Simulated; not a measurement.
# Ti2O2, PBE +U: a self-consistent calculation at fixed positions

Program: an electronic-structure code (development build), plane waves with its own PAW datasets. The cell is a known structure type with other elements put in, at an estimated volume. It was generated, and needn't be a real material.

## Input

Lengths are in Å, energies in eV and positions fractional. Keys for the starting density, mixing and convergence are left out.

```yaml
crystal:
  lattice:
    - [2.30502683, 2.30502683, 0.0]
    - [-2.30502683, 2.30502683, 0.0]
    - [0.0, 0.0, 4.61005366]
  atoms:
    - { symbol: Ti, position: [0.0, 0.0, 0.0], spin: 1.0 }
    - { symbol: Ti, position: [0.5, 0.5, 0.5], spin: 1.0 }
    - { symbol: O, position: [0.0, 0.0, 0.5] }
    - { symbol: O, position: [0.5, 0.5, 0.0] }
kpoints:
  mp_grid: { grid: [6, 6, 4], shift: [0.5, 0.5, 0.5] }
magnetization:
  spin_polarized: true
scf:
  occupations: { method: gaussian, width: 0.0291 }
hamiltonian:
  pseudopotentials: { kind: paw }
  xc: pbe
  hubbard:
    sites: [{ species: Ti, l: d, u_eff: 5.04 }]
    projectors: all-electron-ortho-atomic
basis:
  ecutwfc: 420
```

## Result

- Free energy: -6132.5617 eV per cell, -1533.1404 eV per atom (its zero depends on the PAW datasets)
- Energy extrapolated to zero smearing: -6132.5617 eV per cell
- Valence electrons: 36
- k-points at the start of the run: 72 (the crystal's symmetry wasn't imposed)
- Spin: collinear
- Total spin moment of the cell: about 0.0 μB

Electrons near each atom are the smooth valence density's integral over a sphere (radii in Å: Ti 1.40, O 0.95). The spheres may overlap, only waves up to 11 Å⁻¹ are summed, and the values aren't ionic charges. The spin moments are the program's own, from other spheres that don't overlap.

| Atom | Electrons | Spin moment, μB |
|---|---|---|
| Ti 1 | 10.80 | -1.44 |
| Ti 2 | 10.80 | 1.44 |
| O 3 | 5.71 | 0.00 |
| O 4 | 5.71 | 0.00 |

Long-wave Fourier components of the smooth valence density, as its integral over the cell times exp(-iG·r), in electrons:

| h k l | d, Å | Re | Im |
|---|---|---|---|
| 0 1 1 | 2.662 | 5.14 | 0.00 |
| 0 1 -1 | 2.662 | 4.98 | 0.00 |
| 1 0 1 | 2.662 | 5.00 | 0.00 |
| 1 0 -1 | 2.662 | 5.00 | 0.00 |
| 0 0 2 | 2.305 | 18.7 | 0.00 |
| 1 1 0 | 2.305 | 18.9 | 0.00 |
| 1 -1 0 | 2.305 | 18.9 | 0.00 |
| 0 2 0 | 1.630 | 11.6 | 0.00 |
| 1 1 2 | 1.630 | 11.7 | 0.00 |
| 1 1 -2 | 1.630 | 11.2 | 0.00 |
| 1 -1 2 | 1.630 | 11.2 | 0.00 |
| 1 -1 -2 | 1.630 | 11.7 | 0.00 |
| 2 0 0 | 1.630 | 11.3 | 0.00 |
| 0 1 3 | 1.390 | 2.15 | 0.00 |

This state isn't known to be the ground state.
